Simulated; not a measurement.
# Pb4Co2Te2O12, PBE +U: a self-consistent calculation at fixed positions

Program: an electronic-structure code (development build), plane waves with its own PAW datasets. The cell is a slab in vacuum. It was generated, and needn't be a real material.

## Input

Lengths are in Å, energies in eV and positions fractional. Keys for the starting density, mixing and convergence are left out.

```yaml
crystal:
  lattice:
    - [5.616112, 0.0, 0.0]
    - [-2.883575, 4.730063, 0.0]
    - [0.0, 0.0, 24.007943]
  atoms:
    - { symbol: Pb, position: [0.837336, 0.225425, 0.029178] }
    - { symbol: Pb, position: [0.208214, 0.956507, 0.213135] }
    - { symbol: Pb, position: [0.525807, 0.581763, 0.123378] }
    - { symbol: Pb, position: [0.868207, 0.273433, 0.312375] }
    - { symbol: Co, position: [0.179007, 0.905696, 0.077753], spin: 3.0 }
    - { symbol: Co, position: [0.564965, 0.607079, 0.258366], spin: -3.0 }
    - { symbol: Te, position: [0.847326, 0.287896, 0.174213] }
    - { symbol: Te, position: [0.19565, 0.932773, 0.360118] }
    - { symbol: O, position: [0.509849, 0.050936, 0.119453] }
    - { symbol: O, position: [0.902937, 0.815575, 0.321229] }
    - { symbol: O, position: [0.284061, 0.222506, 0.026432] }
    - { symbol: O, position: [0.681299, 0.927041, 0.222946] }
    - { symbol: O, position: [0.798322, 0.734675, 0.022929] }
    - { symbol: O, position: [0.147637, 0.38782, 0.212322] }
    - { symbol: O, position: [0.973693, 0.536765, 0.114565] }
    - { symbol: O, position: [0.31362, 0.266028, 0.313676] }
    - { symbol: O, position: [0.96394, 0.086363, 0.131901] }
    - { symbol: O, position: [0.352143, 0.773088, 0.311042] }
    - { symbol: O, position: [0.298057, 0.672985, 0.020139] }
    - { symbol: O, position: [0.666857, 0.393652, 0.214639] }
kpoints:
  mp_grid: { grid: [4, 4, 1], shift: [0.5, 0.0, 0.0] }
magnetization:
  spin_polarized: true
scf:
  occupations: { method: fermi_dirac }
hamiltonian:
  pseudopotentials: { kind: paw }
  xc: pbe
  hubbard:
    sites: [{ species: Co, l: d, u_eff: 6.4 }]
    projectors: all-electron-ortho-atomic
basis:
  ecutwfc: 420
```

## Result

- Free energy: -78621.7802 eV per cell, -3931.0890 eV per atom (its zero depends on the PAW datasets)
- Energy extrapolated to zero smearing: -78621.6859 eV per cell
- Valence electrons: 194
- k-points at the start of the run: 8
- Spin: collinear
- Total spin moment of the cell: about -2.5 μB

Electrons near each atom are the smooth valence density's integral over a sphere (radii in Å: Pb 1.40, Co 1.39, Te 1.40, O 0.95). The spheres may overlap, only waves up to 11 Å⁻¹ are summed, and the values aren't ionic charges. The spin moments are the program's own, from other spheres that don't overlap.

| Atom | Electrons | Spin moment, μB |
|---|---|---|
| Pb 1 | 11.73 | -0.03 |
| Pb 2 | 11.85 | 0.00 |
| Pb 3 | 11.81 | 0.01 |
| Pb 4 | 11.82 | 0.01 |
| Co 5 | 16.73 | 2.38 |
| Co 6 | 16.97 | -2.38 |
| Te 7 | 16.26 | 0.00 |
| Te 8 | 15.11 | 0.00 |
| O 9 | 5.70 | 0.01 |
| O 10 | 5.89 | -0.01 |
| O 11 | 5.40 | -0.64 |
| O 12 | 5.78 | -0.04 |
| O 13 | 5.32 | -0.82 |
| O 14 | 5.88 | -0.01 |
| O 15 | 5.81 | 0.01 |
| O 16 | 5.69 | 0.00 |
| O 17 | 5.77 | 0.01 |
| O 18 | 5.66 | -0.01 |
| O 19 | 5.33 | -0.84 |
| O 20 | 5.98 | -0.01 |

Long-wave Fourier components of the smooth valence density, as its integral over the cell times exp(-iG·r), in electrons:

| h k l | d, Å | Re | Im |
|---|---|---|---|
| 0 0 1 | 24.008 | 59.9 | -138 |
| 0 0 2 | 12.004 | -38.0 | -40.9 |
| 0 0 3 | 8.003 | 18.8 | -6.63 |
| 0 0 4 | 6.002 | 3.89 | -35.2 |
| 1 -1 0 | 4.863 | -2.66 | -9.14 |
| 0 0 5 | 4.802 | -4.78 | -5.48 |
| 1 0 0 | 4.795 | 10.2 | -4.73 |
| 1 -1 1 | 4.766 | -11.1 | 2.13 |
| 1 -1 -1 | 4.766 | -0.50 | 3.84 |
| 0 1 0 | 4.730 | 11.4 | 0.04 |
| 1 0 1 | 4.702 | 5.12 | 1.45 |
| 1 0 -1 | 4.702 | 5.18 | 6.84 |
| 0 1 1 | 4.641 | -0.76 | -8.92 |
| 0 1 -1 | 4.641 | 0.13 | 0.40 |

This state isn't known to be the ground state.
